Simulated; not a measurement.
# Mo2S4, PBE: a self-consistent calculation at fixed positions

Program: an electronic-structure code (development build), plane waves with its own PAW datasets. The cell matches entry 9009148 of the Crystallography Open Database, at 0.967 times its volume per atom.

## Input

Lengths are in Å, energies in eV and positions fractional. Keys for the starting density, mixing and convergence are left out.

```yaml
crystal:
  lattice:
    - [0.0, 1.8043238, 12.16451405]
    - [-1.56259611, -0.90217179, 12.16451405]
    - [1.56259611, -0.90217179, 12.16451405]
  atoms:
    - { symbol: Mo, position: [0.0, 0.0, 0.0] }
    - { symbol: Mo, position: [0.5, 0.5, 0.5] }
    - { symbol: S, position: [0.125, 0.125, 0.125] }
    - { symbol: S, position: [0.625, 0.625, 0.625] }
    - { symbol: S, position: [0.2085, 0.2085, 0.2085] }
    - { symbol: S, position: [0.7085, 0.7085, 0.7085] }
kpoints:
  mp_grid: { grid: [7, 7, 7], shift: [0.0, 0.0, 0.0] }
magnetization:
  spin_polarized: true
scf:
  occupations: { method: fermi_dirac }
hamiltonian:
  pseudopotentials: { kind: paw }
  xc: pbe
basis:
  ecutwfc: 420
```

## Result

- Free energy: -13525.3282 eV per cell, -2254.2214 eV per atom (its zero depends on the PAW datasets)
- Energy extrapolated to zero smearing: -13525.3279 eV per cell
- Valence electrons: 52
- k-points at the start of the run: 44
- Spin: collinear, with every site's spin moment under 0.01 μB

Electrons near each atom are the smooth valence density's integral over a sphere (radii in Å: Mo 1.40, S 1.32). The spheres may overlap, only waves up to 11 Å⁻¹ are summed, and the values aren't ionic charges.

| Atom | Electrons |
|---|---|
| Mo 1 | 13.13 |
| Mo 2 | 13.13 |
| S 3 | 5.57 |
| S 4 | 5.57 |
| S 5 | 5.56 |
| S 6 | 5.56 |

Long-wave Fourier components of the smooth valence density, as its integral over the cell times exp(-iG·r), in electrons:

| h k l | d, Å | Re | Im |
|---|---|---|---|
| 2 2 2 | 6.082 | 23.6 | 0.00 |
| 4 4 4 | 3.041 | 5.05 | 0.06 |
| 0 1 1 | 2.677 | 9.91 | -6.35 |
| 1 0 1 | 2.677 | 9.91 | -6.35 |
| 1 1 0 | 2.677 | 9.91 | -6.35 |
| 1 1 2 | 2.595 | 11.1 | 3.41 |
| 1 2 1 | 2.595 | 11.1 | 3.41 |
| 2 1 1 | 2.595 | 11.1 | 3.41 |
| 2 3 3 | 2.328 | 12.6 | 2.54 |
| 3 2 3 | 2.328 | 12.6 | 2.54 |
| 3 3 2 | 2.328 | 12.6 | 2.54 |
| 3 3 4 | 2.174 | 11.9 | -3.49 |
| 3 4 3 | 2.174 | 11.9 | -3.49 |
| 4 3 3 | 2.174 | 11.9 | -3.49 |

This state isn't known to be the ground state.
